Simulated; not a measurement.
# NLa3, r2SCAN: a self-consistent calculation at fixed positions

Program: an electronic-structure code (development build), plane waves with its own PAW datasets. The system is an isolated atom, molecule or cluster in a periodic box.

## Input

Lengths are in Å, energies in eV and positions fractional. Keys for the starting density, mixing and convergence are left out.

```yaml
crystal:
  lattice:
    - [15.864156, 0.0, 0.0]
    - [0.0, 15.864156, 0.0]
    - [0.0, 0.0, 15.864156]
  atoms:
    - { symbol: "N", position: [0.5, 0.5, 0.5] }
    - { symbol: La, position: [0.5, 0.5, 0.338422477] }
    - { symbol: La, position: [0.661577523, 0.5, 0.5] }
    - { symbol: La, position: [0.338422477, 0.5, 0.5] }
kpoints:
  mp_grid: { grid: [1, 1, 1], shift: [0.0, 0.0, 0.0] }
magnetization:
  spin_polarized: false
scf:
  occupations: { method: fermi_dirac, width: 0.0977 }
  lower_state_search: "off"
hamiltonian:
  pseudopotentials: { kind: paw }
  xc: r2scan
basis:
  ecutwfc: 500
```

## Result

- Free energy: -19172.0686 eV per cell, -4793.0172 eV per atom (its zero depends on the PAW datasets)
- Energy extrapolated to zero smearing: -19171.9111 eV per cell
- Valence electrons: 38
- k-points at the start of the run: 1
- Spin: not polarised

Electrons near each atom are the smooth valence density's integral over a sphere (radii in Å: N 1.02, La 1.40). The spheres may overlap, only waves up to 11 Å⁻¹ are summed, and the values aren't ionic charges.

| Atom | Electrons |
|---|---|
| N 1 | 4.56 |
| La 2 | 8.16 |
| La 3 | 8.10 |
| La 4 | 8.10 |

Long-wave Fourier components of the smooth valence density, as its integral over the cell times exp(-iG·r), in electrons:

| h k l | d, Å | Re | Im |
|---|---|---|---|
| 0 0 1 | 15.864 | -31.5 | -8.88 |
| 0 1 0 | 15.864 | -36.4 | 0.00 |
| 1 0 0 | 15.864 | -26.6 | 0.00 |
| 0 1 1 | 11.218 | 30.3 | 8.47 |
| 0 1 -1 | 11.218 | 30.3 | -8.47 |
| 1 0 1 | 11.218 | 21.1 | 8.43 |
| 1 0 -1 | 11.218 | 21.1 | -8.43 |
| 1 1 0 | 11.218 | 25.6 | 0.00 |
| 1 -1 0 | 11.218 | 25.6 | 0.00 |
| 1 1 1 | 9.159 | -20.4 | -8.08 |
| 1 1 -1 | 9.159 | -20.4 | 8.08 |
| 1 -1 1 | 9.159 | -20.4 | -8.08 |
| 1 -1 -1 | 9.159 | -20.4 | 8.08 |
| 0 0 2 | 7.932 | 18.9 | 8.60 |

This state isn't known to be the ground state.
